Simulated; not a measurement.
# Pt4Si4Tm2, PBE: a self-consistent calculation at fixed positions

Program: an electronic-structure code (development build), plane waves with its own PAW datasets. The cell is disordered. It was generated, and needn't be a real material.

## Input

Lengths are in Å, energies in eV and positions fractional. Keys for the starting density, mixing and convergence are left out.

```yaml
crystal:
  lattice:
    - [5.491721, -0.59372, 0.702777]
    - [-0.566543, 6.159111, -0.658261]
    - [1.052881, 0.287926, 5.805777]
  atoms:
    - { symbol: Pt, position: [0.583114, 0.437952, 0.94101] }
    - { symbol: Pt, position: [0.962967, 0.504998, 0.387018] }
    - { symbol: Pt, position: [0.557122, 0.665803, 0.364077] }
    - { symbol: Pt, position: [0.666625, 0.874114, 0.953252] }
    - { symbol: Si, position: [0.029484, 0.677303, 0.893363] }
    - { symbol: Si, position: [0.891443, 0.209135, 0.703494] }
    - { symbol: Si, position: [0.68922, 0.207911, 0.214112] }
    - { symbol: Si, position: [0.113358, 0.343961, 0.981702] }
    - { symbol: Tm, position: [0.060778, 0.981718, 0.270171] }
    - { symbol: Tm, position: [0.386721, 0.050283, 0.669364] }
kpoints:
  mp_grid: { grid: [4, 3, 3], shift: [0.0, 0.0, 0.5] }
magnetization:
  spin_polarized: false
scf:
  occupations: { method: fermi_dirac }
  lower_state_search: "off"
hamiltonian:
  pseudopotentials: { kind: paw }
  xc: pbe
basis:
  ecutwfc: 420
```

## Result

- Free energy: -78460.7481 eV per cell, -7846.0748 eV per atom (its zero depends on the PAW datasets)
- Energy extrapolated to zero smearing: -78460.3625 eV per cell
- Valence electrons: 134
- k-points at the start of the run: 19
- Spin: not polarised

Electrons near each atom are the smooth valence density's integral over a sphere (radii in Å: Pt 1.40, Si 1.40, Tm 1.40). The spheres may overlap, only waves up to 11 Å⁻¹ are summed, and the values aren't ionic charges.

| Atom | Electrons |
|---|---|
| Pt 1 | 17.12 |
| Pt 2 | 16.95 |
| Pt 3 | 16.84 |
| Pt 4 | 17.08 |
| Si 5 | 3.36 |
| Si 6 | 3.59 |
| Si 7 | 3.57 |
| Si 8 | 3.81 |
| Tm 9 | 20.96 |
| Tm 10 | 20.98 |

Long-wave Fourier components of the smooth valence density, as its integral over the cell times exp(-iG·r), in electrons:

| h k l | d, Å | Re | Im |
|---|---|---|---|
| 0 1 0 | 6.083 | 11.2 | 9.86 |
| 0 0 1 | 5.645 | -0.26 | -12.0 |
| 1 0 0 | 5.217 | -11.1 | 10.9 |
| 1 0 1 | 4.533 | -7.80 | -13.7 |
| 1 -1 0 | 4.412 | 12.4 | -15.0 |
| 0 1 -1 | 4.161 | -14.7 | -10.1 |
| 0 1 1 | 4.115 | 14.1 | 7.49 |
| 1 -1 1 | 3.996 | 23.7 | -10.7 |
| 1 1 0 | 3.623 | -8.62 | -23.4 |
| 1 0 -1 | 3.379 | -14.8 | 44.2 |
| 1 1 1 | 3.357 | 2.68 | -7.07 |
| 1 -1 -1 | 3.118 | 6.12 | 24.6 |
| 0 2 0 | 3.041 | 38.4 | 1.82 |
| 1 -2 0 | 2.886 | 24.8 | -16.5 |

This state isn't known to be the ground state.
